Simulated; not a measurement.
# O6Sr2GdSb, r2SCAN: a self-consistent calculation at fixed positions

Program: an electronic-structure code (development build), plane waves with its own PAW datasets. The cell is a known structure type with other elements put in, at an estimated volume. It was generated, and needn't be a real material.

## Input

Lengths are in Å, energies in eV and positions fractional. Keys for the starting density, mixing and convergence are left out.

```yaml
crystal:
  lattice:
    - [0.0, 4.275119, 4.275119]
    - [4.275119, 0.0, 4.275119]
    - [4.275119, 4.275119, 0.0]
  atoms:
    - { symbol: O, position: [0.75, 0.25, 0.25] }
    - { symbol: O, position: [0.25, 0.75, 0.25] }
    - { symbol: O, position: [0.25, 0.75, 0.75] }
    - { symbol: O, position: [0.75, 0.25, 0.75] }
    - { symbol: O, position: [0.25, 0.25, 0.75] }
    - { symbol: O, position: [0.75, 0.75, 0.25] }
    - { symbol: Sr, position: [0.25, 0.25, 0.25] }
    - { symbol: Sr, position: [0.75, 0.75, 0.75] }
    - { symbol: Gd, position: [0.5, 0.5, 0.5] }
    - { symbol: Sb, position: [0.0, 0.0, 0.0] }
kpoints:
  mp_grid: { grid: [4, 4, 4], shift: [0.0, 0.0, 0.0] }
magnetization:
  spin_polarized: false
scf:
  occupations: { method: fermi_dirac }
hamiltonian:
  pseudopotentials: { kind: paw }
  xc: r2scan
basis:
  ecutwfc: 500
```

## Result

- Free energy: -26369.4076 eV per cell, -2636.9408 eV per atom (its zero depends on the PAW datasets)
- Energy extrapolated to zero smearing: -26369.3492 eV per cell
- Valence electrons: 89
- k-points at the start of the run: 36 (the crystal's symmetry wasn't imposed)
- Spin: not polarised

Electrons near each atom are the smooth valence density's integral over a sphere (radii in Å: O 0.95, Sr 1.40, Gd 1.40, Sb 1.40). The spheres may overlap, only waves up to 11 Å⁻¹ are summed, and the values aren't ionic charges.

| Atom | Electrons |
|---|---|
| O 1 | 5.68 |
| O 2 | 5.68 |
| O 3 | 5.68 |
| O 4 | 5.68 |
| O 5 | 5.68 |
| O 6 | 5.68 |
| Sr 7 | 7.89 |
| Sr 8 | 7.89 |
| Gd 9 | 16.34 |
| Sb 10 | 13.15 |

Long-wave Fourier components of the smooth valence density, as the integral over the cell of the density times exp(-iG·r), in electrons:

| h k l | d, Å | Re | Im |
|---|---|---|---|
| 0 0 1 | 4.936 | -2.54 | 0.00 |
| 0 1 0 | 4.936 | -2.54 | 0.00 |
| 1 0 0 | 4.936 | -2.54 | 0.00 |
| 1 1 1 | 4.936 | -2.54 | 0.00 |
| 0 1 1 | 4.275 | 22.1 | 0.00 |
| 1 0 1 | 4.275 | 22.1 | 0.00 |
| 1 1 0 | 4.275 | 22.1 | 0.00 |
| 0 1 -1 | 3.023 | 19.4 | 0.00 |
| 1 0 -1 | 3.023 | 19.4 | 0.00 |
| 1 1 2 | 3.023 | 19.4 | 0.00 |
| 1 2 1 | 3.023 | 19.4 | 0.00 |
| 1 -1 0 | 3.023 | 19.4 | 0.00 |
| 2 1 1 | 3.023 | 19.4 | 0.00 |
| 0 1 2 | 2.578 | -1.41 | 0.00 |

This state isn't known to be the ground state. Spin polarisation was switched off, and a magnetic state may lie much lower.
